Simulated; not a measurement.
# Ca2Si4O10, a composed functional: a self-consistent calculation at fixed positions

Program: an electronic-structure code (development build), plane waves with its own PAW datasets. The cell is strained, with displaced atoms. It was generated, and needn't be a real material.

## Input

Lengths are in Å, energies in eV and positions fractional. Keys for the starting density, mixing and convergence are left out.

```yaml
crystal:
  lattice:
    - [-6.706861, -0.000973, 0.003698]
    - [-1.281362, -4.299934, 2.988427]
    - [-1.280114, 4.296403, 2.983879]
  atoms:
    - { symbol: Ca, position: [0.758553, 0.834351, 0.669314] }
    - { symbol: Ca, position: [0.233987, 0.194286, 0.336283] }
    - { symbol: Si, position: [0.515709, 0.514899, 0.992307] }
    - { symbol: Si, position: [0.030088, 0.492115, 0.977126] }
    - { symbol: Si, position: [0.278673, 0.780792, 0.673918] }
    - { symbol: Si, position: [0.737478, 0.180061, 0.341252] }
    - { symbol: O, position: [0.23444, 0.457672, 0.084509] }
    - { symbol: O, position: [0.759947, 0.566265, 0.949699] }
    - { symbol: O, position: [0.110936, 0.113376, 0.738369] }
    - { symbol: O, position: [0.422301, 0.722791, 0.378698] }
    - { symbol: O, position: [0.915333, 0.873047, 0.244139] }
    - { symbol: O, position: [0.583023, 0.276595, 0.630544] }
    - { symbol: O, position: [0.598491, 0.201542, 0.1012] }
    - { symbol: O, position: [0.895507, 0.41126, 0.31238] }
    - { symbol: O, position: [0.380134, 0.822242, 0.912622] }
    - { symbol: O, position: [0.102436, 0.599549, 0.677877] }
kpoints:
  mp_grid: { grid: [3, 4, 4], shift: [0.0, 0.0, 0.5] }
magnetization:
  spin_polarized: false
scf:
  occupations: { method: fermi_dirac }
  lower_state_search: "off"
hamiltonian:
  pseudopotentials: { kind: paw }
  xc: { exchange: r2scan, correlation: pbe }
basis:
  ecutwfc: 500
```

## Result

- Free energy: -11906.8993 eV per cell, -744.1812 eV per atom (its zero depends on the PAW datasets)
- Energy extrapolated to zero smearing: -11906.8993 eV per cell
- Valence electrons: 96
- k-points at the start of the run: 24
- Spin: not polarised

Electrons near each atom are the smooth valence density's integral over a sphere (radii in Å: Ca 1.40, Si 1.40, O 0.95). The spheres may overlap, only waves up to 11 Å⁻¹ are summed, and the values aren't ionic charges.

| Atom | Electrons |
|---|---|
| Ca 1 | 8.55 |
| Ca 2 | 8.65 |
| Si 3 | 4.94 |
| Si 4 | 5.45 |
| Si 5 | 7.04 |
| Si 6 | 6.50 |
| O 7 | 5.97 |
| O 8 | 5.93 |
| O 9 | 5.84 |
| O 10 | 5.96 |
| O 11 | 5.88 |
| O 12 | 6.00 |
| O 13 | 5.84 |
| O 14 | 5.81 |
| O 15 | 5.96 |
| O 16 | 5.93 |

Long-wave Fourier components of the smooth valence density, as its integral over the cell times exp(-iG·r), in electrons:

| h k l | d, Å | Re | Im |
|---|---|---|---|
| 1 0 0 | 6.162 | 1.20 | -1.27 |
| 0 1 0 | 4.906 | -5.74 | 0.71 |
| 0 0 1 | 4.902 | 1.15 | -0.90 |
| 1 1 0 | 4.641 | -5.02 | 1.04 |
| 1 0 1 | 4.638 | -4.94 | -0.36 |
| 0 1 -1 | 4.298 | 3.40 | -1.11 |
| 1 -1 1 | 3.526 | -0.70 | -2.24 |
| 1 1 -1 | 3.525 | -0.22 | -0.73 |
| 1 -1 0 | 3.346 | 0.00 | -0.54 |
| 1 0 -1 | 3.344 | -1.69 | 0.89 |
| 1 1 1 | 3.234 | 0.27 | 0.07 |
| 2 1 0 | 3.101 | -18.1 | 0.71 |
| 2 0 1 | 3.100 | 11.8 | -0.87 |
| 2 0 0 | 3.081 | -8.65 | -1.62 |

This state isn't known to be the ground state.
